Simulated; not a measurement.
# Sr2MgO6B2P, a composed functional: a self-consistent calculation at fixed positions

Program: an electronic-structure code (development build), plane waves with its own PAW datasets. The cell is a crystal's, with a point defect. It was generated, and needn't be a real material.

## Input

Lengths are in Å, energies in eV and positions fractional. Keys for the starting density, mixing and convergence are left out.

```yaml
crystal:
  lattice:
    - [0.08044, 5.148094, -0.025554]
    - [4.629764, -2.503509, 0.024856]
    - [3.010878, 0.072218, -5.474357]
  atoms:
    - { symbol: Sr, position: [0.287243, 0.584255, 0.180228] }
    - { symbol: Sr, position: [0.691992, 0.404072, 0.812618] }
    - { symbol: Mg, position: [0.486904, 0.994186, 0.504152] }
    - { symbol: O, position: [0.745055, 0.953899, 0.769705] }
    - { symbol: O, position: [0.774958, 0.034812, 0.238549] }
    - { symbol: O, position: [0.251316, 0.04746, 0.235671] }
    - { symbol: O, position: [0.196814, 0.960329, 0.757084] }
    - { symbol: O, position: [0.236546, 0.476476, 0.657941] }
    - { symbol: O, position: [0.797514, 0.575022, 0.323453] }
    - { symbol: B, position: [0.049439, 0.121265, 0.736746] }
    - { symbol: B, position: [0.937565, 0.89101, 0.253524] }
    - { symbol: P, position: [0.859101, 0.819276, 0.006846] }
kpoints:
  mp_grid: { grid: [4, 5, 4], shift: [0.5, 0.0, 0.5] }
magnetization:
  spin_polarized: false
scf:
  occupations: { method: fermi_dirac, width: 0.0728 }
  lower_state_search: "off"
hamiltonian:
  pseudopotentials: { kind: paw }
  xc: { exchange: r2scan, correlation: pbe }
basis:
  ecutwfc: 500
```

## Result

- Free energy: -13523.7612 eV per cell, -1126.9801 eV per atom (its zero depends on the PAW datasets)
- Energy extrapolated to zero smearing: -13523.7311 eV per cell
- Valence electrons: 77
- k-points at the start of the run: 40
- Spin: not polarised

Electrons near each atom are the smooth valence density's integral over a sphere (radii in Å: Sr 1.40, Mg 1.40, O 0.95, B 1.15, P 1.39). The spheres may overlap, only waves up to 11 Å⁻¹ are summed, and the values aren't ionic charges.

| Atom | Electrons |
|---|---|
| Sr 1 | 8.18 |
| Sr 2 | 8.13 |
| Mg 3 | 9.40 |
| O 4 | 6.16 |
| O 5 | 5.97 |
| O 6 | 5.92 |
| O 7 | 6.03 |
| O 8 | 5.83 |
| O 9 | 6.07 |
| B 10 | 5.88 |
| B 11 | 6.12 |
| P 12 | 7.60 |

Long-wave Fourier components of the smooth valence density, as its integral over the cell times exp(-iG·r), in electrons:

| h k l | d, Å | Re | Im |
|---|---|---|---|
| 0 0 1 | 5.482 | -2.70 | -0.33 |
| 0 1 1 | 4.465 | 1.67 | 1.75 |
| 1 0 0 | 4.402 | -2.08 | 1.57 |
| 1 -1 0 | 4.315 | -0.79 | -0.87 |
| 0 1 0 | 4.097 | 11.5 | 4.09 |
| 1 0 1 | 3.989 | 6.48 | 2.52 |
| 1 -1 -1 | 3.882 | 7.94 | -0.43 |
| 1 0 -1 | 3.058 | 6.19 | 3.76 |
| 0 1 2 | 3.053 | -1.15 | 2.34 |
| 1 -1 1 | 3.048 | 7.90 | -0.39 |
| 0 0 2 | 2.741 | -20.4 | -1.47 |
| 0 1 -1 | 2.716 | -7.07 | 0.64 |
| 1 1 1 | 2.700 | 10.2 | 4.64 |
| 1 0 2 | 2.667 | -22.2 | 0.34 |

This state isn't known to be the ground state.
